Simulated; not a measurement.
# Co3S2Sn2, r2SCAN +U: a self-consistent calculation at fixed positions

Program: an electronic-structure code (development build), plane waves with its own PAW datasets. The cell is strained, with displaced atoms. It was generated, and needn't be a real material.

## Input

Lengths are in Å, energies in eV and positions fractional. Keys for the starting density, mixing and convergence are left out.

```yaml
crystal:
  lattice:
    - [2.671548, 4.635537, 0.007182]
    - [-2.711164, 4.658409, 0.022761]
    - [0.00048, -3.083858, 4.374675]
  atoms:
    - { symbol: Co, position: [0.996552, 0.003991, 0.494563] }
    - { symbol: Co, position: [0.493881, 0.991227, 0.489265] }
    - { symbol: Co, position: [0.993106, 0.482535, 0.499358] }
    - { symbol: S, position: [0.273525, 0.285803, 0.825212] }
    - { symbol: S, position: [0.706301, 0.732453, 0.141704] }
    - { symbol: Sn, position: [0.502344, 0.496722, 0.500249] }
    - { symbol: Sn, position: [0.005756, 0.000468, 0.009775] }
kpoints:
  mp_grid: { grid: [4, 4, 4], shift: [0.0, 0.5, 0.5] }
magnetization:
  spin_polarized: true
scf:
  occupations: { method: fermi_dirac }
hamiltonian:
  pseudopotentials: { kind: paw }
  xc: r2scan
  hubbard:
    projectors: all-electron-ortho-atomic
    sites: [{ species: Co, l: d, u_eff: 6.19 }]
basis:
  ecutwfc: 500
```

## Result

- Free energy: -29276.6000 eV per cell, -4182.3714 eV per atom (its zero depends on the PAW datasets)
- Energy extrapolated to zero smearing: -29276.5803 eV per cell
- Valence electrons: 91
- k-points at the start of the run: 32
- Spin: collinear
- Total spin moment of the cell: about 3.8 μB

Electrons near each atom are the smooth valence density's integral over a sphere (radii in Å: Co 1.39, S 1.32, Sn 1.40). The spheres may overlap, only waves up to 11 Å⁻¹ are summed, and the values aren't ionic charges. The spin moments are the program's own, from other spheres that don't overlap.

| Atom | Electrons | Spin moment, μB |
|---|---|---|
| Co 1 | 17.18 | 1.55 |
| Co 2 | 17.20 | 1.52 |
| Co 3 | 17.22 | 1.47 |
| S 4 | 5.88 | -0.16 |
| S 5 | 5.63 | -0.15 |
| Sn 6 | 12.38 | -0.13 |
| Sn 7 | 12.29 | -0.02 |

Long-wave Fourier components of the smooth valence density, as its integral over the cell times exp(-iG·r), in electrons:

| h k l | d, Å | Re | Im |
|---|---|---|---|
| 0 1 0 | 4.417 | 13.3 | -1.36 |
| 0 0 1 | 4.385 | -39.4 | -1.70 |
| 1 0 0 | 4.374 | 12.8 | 0.04 |
| 1 1 -1 | 4.373 | 12.8 | 3.44 |
| 1 1 0 | 3.807 | -1.14 | -3.87 |
| 0 1 -1 | 3.796 | -1.28 | 4.31 |
| 1 0 -1 | 3.795 | -1.40 | -0.39 |
| 0 1 1 | 2.700 | 5.98 | -0.39 |
| 1 2 -1 | 2.695 | 7.38 | -1.68 |
| 1 -1 0 | 2.691 | 6.95 | 1.58 |
| 1 0 1 | 2.681 | 5.65 | -0.28 |
| 1 1 -2 | 2.676 | 5.80 | -2.06 |
| 2 1 -1 | 2.675 | 6.72 | 1.40 |
| 1 2 0 | 2.305 | 12.1 | 0.42 |

This state isn't known to be the ground state.
